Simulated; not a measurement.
# SLu, PBE: a self-consistent calculation at fixed positions

Program: an electronic-structure code (development build), plane waves with its own PAW datasets. The cell is a known structure type with other elements put in, then strained and with its atoms displaced. It was generated, and needn't be a real material.

## Input

Lengths are in Å, energies in eV and positions fractional. Keys for the starting density, mixing and convergence are left out.

```yaml
crystal:
  lattice:
    - [0.005394, 2.696062, 2.692135]
    - [2.707078, -0.002602, 2.700131]
    - [2.707484, 2.704465, -0.003009]
  atoms:
    - { symbol: S, position: [0.484856, 0.492945, 0.531317] }
    - { symbol: Lu, position: [0.007682, 0.00804, 0.019401] }
kpoints:
  mp_grid: { grid: [6, 6, 6], shift: [0.5, 0.5, 0.5] }
magnetization:
  spin_polarized: false
scf:
  occupations: { method: fermi_dirac }
  lower_state_search: "off"
hamiltonian:
  pseudopotentials: { kind: paw }
  xc: pbe
basis:
  ecutwfc: 420
```

## Result

- Free energy: -15638.0919 eV per cell, -7819.0459 eV per atom (its zero depends on the PAW datasets)
- Energy extrapolated to zero smearing: -15638.0788 eV per cell
- Valence electrons: 31
- k-points at the start of the run: 108
- Spin: not polarised

Electrons near each atom are the smooth valence density's integral over a sphere (radii in Å: S 1.32, Lu 1.40). The spheres may overlap, only waves up to 11 Å⁻¹ are summed, and the values aren't ionic charges.

| Atom | Electrons |
|---|---|
| S 1 | 5.56 |
| Lu 2 | 23.00 |

Long-wave Fourier components of the smooth valence density, as the integral over the cell of the density times exp(-iG·r), in electrons:

| h k l | d, Å | Re | Im |
|---|---|---|---|
| 0 0 1 | 3.124 | 14.7 | -1.58 |
| 0 1 0 | 3.123 | 14.7 | -1.02 |
| 1 1 1 | 3.119 | 14.3 | -3.70 |
| 1 0 0 | 3.111 | 14.7 | -1.13 |
| 0 1 1 | 2.705 | 18.0 | -3.09 |
| 1 0 1 | 2.701 | 18.0 | -2.95 |
| 1 1 0 | 2.698 | 18.1 | -1.29 |
| 1 1 2 | 1.913 | 11.9 | -4.18 |
| 0 1 -1 | 1.913 | 12.5 | 1.01 |
| 1 2 1 | 1.912 | 12.2 | -3.20 |
| 1 -1 0 | 1.909 | 12.6 | 0.06 |
| 1 0 -1 | 1.908 | 12.5 | 1.07 |
| 2 1 1 | 1.905 | 12.1 | -3.12 |
| 1 2 2 | 1.631 | 8.91 | -3.73 |

This state isn't known to be the ground state.
